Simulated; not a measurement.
# Ir2, PBE: a self-consistent calculation at fixed positions

Program: an electronic-structure code (development build), plane waves with its own PAW datasets. The cell is strained, with displaced atoms. It was generated, and needn't be a real material.

## Input

Lengths are in Å, energies in eV and positions fractional. Keys for the starting density, mixing and convergence are left out.

```yaml
crystal:
  lattice:
    - [-1.908632, 3.887046, 2.010072]
    - [1.930488, 0.03131, 1.969308]
    - [1.963579, 1.971887, -0.00178]
  atoms:
    - { symbol: Ir, position: [6.5e-05, 0.994761, 0.00636] }
    - { symbol: Ir, position: [0.494707, 0.488773, 0.000508] }
kpoints:
  mp_grid: { grid: [4, 7, 8], shift: [0.0, 0.0, 0.5] }
magnetization:
  spin_polarized: false
scf:
  occupations: { method: fermi_dirac, width: 0.0366 }
  lower_state_search: "off"
hamiltonian:
  pseudopotentials: { kind: paw }
  xc: pbe
basis:
  ecutwfc: 420
```

## Result

- Free energy: -23870.5905 eV per cell, -11935.2952 eV per atom (its zero depends on the PAW datasets)
- Energy extrapolated to zero smearing: -23870.5855 eV per cell
- Valence electrons: 34
- k-points at the start of the run: 112
- Spin: not polarised

Electrons near each atom are the smooth valence density's integral over a sphere (radii in Å: Ir 1.40). The spheres may overlap, only waves up to 11 Å⁻¹ are summed, and the values aren't ionic charges.

| Atom | Electrons |
|---|---|
| Ir 1 | 16.04 |
| Ir 2 | 16.04 |

Long-wave Fourier components of the smooth valence density, as its integral over the cell times exp(-iG·r), in electrons:

| h k l | d, Å | Re | Im |
|---|---|---|---|
| 1 0 0 | 4.516 | 0.01 | -0.45 |
| 1 0 1 | 2.365 | 0.00 | -0.53 |
| 0 1 0 | 2.362 | 0.01 | -0.28 |
| 0 1 1 | 2.356 | 0.02 | -0.55 |
| 0 0 1 | 2.278 | 14.0 | -0.30 |
| 1 1 1 | 2.276 | 14.0 | 0.65 |
| 2 0 0 | 2.258 | 13.8 | 0.45 |
| 1 -1 0 | 2.227 | 13.5 | -0.48 |
| 1 1 0 | 1.980 | 11.1 | 0.76 |
| 2 0 1 | 1.949 | 10.8 | 0.12 |
| 1 -1 -1 | 1.941 | 10.7 | -0.15 |
| 2 1 1 | 1.813 | 0.04 | -0.66 |
| 2 -1 0 | 1.762 | 0.00 | -0.14 |
| 2 1 0 | 1.527 | 0.03 | -0.32 |

This state isn't known to be the ground state.
